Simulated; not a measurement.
# N4Tm3Ge4, a composed functional: a self-consistent calculation at fixed positions

Program: an electronic-structure code (development build), plane waves with its own PAW datasets. The cell is a known structure type with other elements put in, then strained and with its atoms displaced. It was generated, and needn't be a real material.

## Input

Lengths are in Å, energies in eV and positions fractional. Keys for the starting density, mixing and convergence are left out.

```yaml
crystal:
  lattice:
    - [-0.00033, 0.000589, 3.932133]
    - [-0.001334, -6.273591, -0.000939]
    - [6.532589, 3.13789, -1.966144]
  atoms:
    - { symbol: "N", position: [0.308883, 0.138327, 0.676678] }
    - { symbol: "N", position: [0.712086, 0.866834, 0.356177] }
    - { symbol: "N", position: [0.362951, 0.541243, 0.67648] }
    - { symbol: "N", position: [0.622319, 0.471787, 0.335865] }
    - { symbol: Tm, position: [0.137541, 0.135984, 0.245828] }
    - { symbol: Tm, position: [0.868099, 0.890542, 0.744637] }
    - { symbol: Ge, position: [0.57577, 0.797872, 0.009066] }
    - { symbol: Ge, position: [0.470553, 0.172517, 0.983598] }
    - { symbol: Ge, position: [0.171303, 0.713127, 0.439951] }
    - { symbol: Ge, position: [0.744893, 0.255725, 0.524167] }
    - { symbol: Tm, position: [0.002005, 0.500591, 0.992916] }
kpoints:
  mp_grid: { grid: [5, 3, 3], shift: [0.5, 0.0, 0.0] }
magnetization:
  spin_polarized: false
scf:
  occupations: { method: fermi_dirac, width: 0.0405 }
  lower_state_search: "off"
hamiltonian:
  pseudopotentials: { kind: paw }
  xc: { exchange: { slater: 0.78, b88: 0.22 }, correlation: lda }
basis:
  ecutwfc: 420
```

## Result

- Free energy: -56751.5063 eV per cell, -5159.2278 eV per atom (its zero depends on the PAW datasets)
- Energy extrapolated to zero smearing: -56751.3997 eV per cell
- Valence electrons: 145
- k-points at the start of the run: 23
- Spin: not polarised

Electrons near each atom are the smooth valence density's integral over a sphere (radii in Å: N 1.02, Tm 1.40, Ge 1.40). The spheres may overlap, only waves up to 11 Å⁻¹ are summed, and the values aren't ionic charges.

| Atom | Electrons |
|---|---|
| N 1 | 4.54 |
| N 2 | 4.59 |
| N 3 | 4.49 |
| N 4 | 4.52 |
| Tm 5 | 21.18 |
| Tm 6 | 21.13 |
| Ge 7 | 13.33 |
| Ge 8 | 13.35 |
| Ge 9 | 12.91 |
| Ge 10 | 12.88 |
| Tm 11 | 21.06 |

Long-wave Fourier components of the smooth valence density, as its integral over the cell times exp(-iG·r), in electrons:

| h k l | d, Å | Re | Im |
|---|---|---|---|
| 0 0 1 | 6.532 | 12.4 | -0.54 |
| 0 1 -1 | 5.656 | 9.22 | -2.40 |
| 0 1 0 | 5.654 | 12.0 | -1.52 |
| 1 0 -1 | 3.765 | 16.7 | 0.97 |
| 1 0 0 | 3.765 | 18.0 | 3.52 |
| 0 1 -2 | 3.578 | -23.4 | 5.04 |
| 0 1 1 | 3.576 | -19.5 | 3.00 |
| 1 -1 0 | 3.332 | 2.98 | -0.55 |
| 1 1 -1 | 3.331 | -13.6 | -7.37 |
| 0 0 2 | 3.266 | 13.7 | 5.15 |
| 0 2 -1 | 3.137 | 41.7 | -8.23 |
| 1 -1 1 | 2.968 | -4.29 | 3.27 |
| 1 -1 -1 | 2.968 | -0.45 | 2.69 |
| 1 1 -2 | 2.968 | -6.99 | 5.12 |

This state isn't known to be the ground state.
